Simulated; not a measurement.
# PdMn3N, HSE06: a self-consistent calculation at fixed positions

Program: an electronic-structure code (development build), plane waves with its own PAW datasets. The cell is strained, with displaced atoms. It was generated, and needn't be a real material.

## Input

Lengths are in Å, energies in eV and positions fractional. Keys for the starting density, mixing and convergence are left out.

```yaml
crystal:
  lattice:
    - [3.808063, 0.005324, -0.042753]
    - [0.005324, 3.820801, 0.019325]
    - [-0.042753, 0.019325, 3.837004]
  atoms:
    - { symbol: Pd, position: [0.009867, 0.052156, 0.97379], spin: 1.0 }
    - { symbol: Mn, position: [0.003695, 0.529359, 0.472562], spin: 4.5 }
    - { symbol: Mn, position: [0.476936, 0.01297, 0.524925], spin: 4.5 }
    - { symbol: Mn, position: [0.464184, 0.535492, 0.042338], spin: 4.5 }
    - { symbol: "N", position: [0.507459, 0.459837, 0.517947], spin: 0.0 }
kpoints:
  mp_grid: { grid: [5, 5, 5], shift: [0, 0, 0] }
magnetization:
  spin_polarized: true
scf:
  occupations: { method: methfessel_paxton, width: 0.0209 }
hamiltonian:
  pseudopotentials: { kind: paw }
  xc: hse06
basis:
  ecutwfc: 420
```

## Result

- Free energy: -19053.6722 eV per cell, -3810.7344 eV per atom (its zero depends on the PAW datasets)
- Energy extrapolated to zero smearing: -19053.6722 eV per cell
- Valence electrons: 68
- k-points at the start of the run: 63
- Spin: collinear
- Total spin moment of the cell: about 3.7 μB

Electrons near each atom are the smooth valence density's integral over a sphere (radii in Å: Pd 1.40, Mn 1.40, N 1.02). The spheres may overlap, only waves up to 11 Å⁻¹ are summed, and the values aren't ionic charges. The spin moments are the program's own, from other spheres that don't overlap.

| Atom | Electrons | Spin moment, μB |
|---|---|---|
| Pd 1 | 17.68 | 0.11 |
| Mn 2 | 15.11 | 3.29 |
| Mn 3 | 15.38 | 2.95 |
| Mn 4 | 15.12 | -3.21 |
| N 5 | 5.44 | -0.03 |

Long-wave Fourier components of the smooth valence density, as its integral over the cell times exp(-iG·r), in electrons:

| h k l | d, Å | Re | Im |
|---|---|---|---|
| 0 0 1 | 3.836 | -2.23 | -0.59 |
| 0 1 0 | 3.821 | -2.09 | -1.62 |
| 1 0 0 | 3.807 | -1.55 | -5.27 |
| 1 0 -1 | 2.733 | 4.81 | -2.06 |
| 0 1 1 | 2.721 | 5.39 | 5.52 |
| 1 1 0 | 2.701 | 3.44 | -1.99 |
| 0 1 -1 | 2.693 | 2.03 | -8.42 |
| 1 -1 0 | 2.693 | 2.99 | 2.29 |
| 1 0 1 | 2.673 | 4.04 | -0.56 |
| 1 -1 -1 | 2.228 | 28.3 | 9.80 |
| 1 1 -1 | 2.217 | 28.6 | -4.35 |
| 1 1 1 | 2.199 | 30.1 | -5.34 |
| 1 -1 1 | 2.181 | 29.2 | 9.18 |
| 0 0 2 | 1.918 | 28.2 | -1.64 |

This state isn't known to be the ground state.
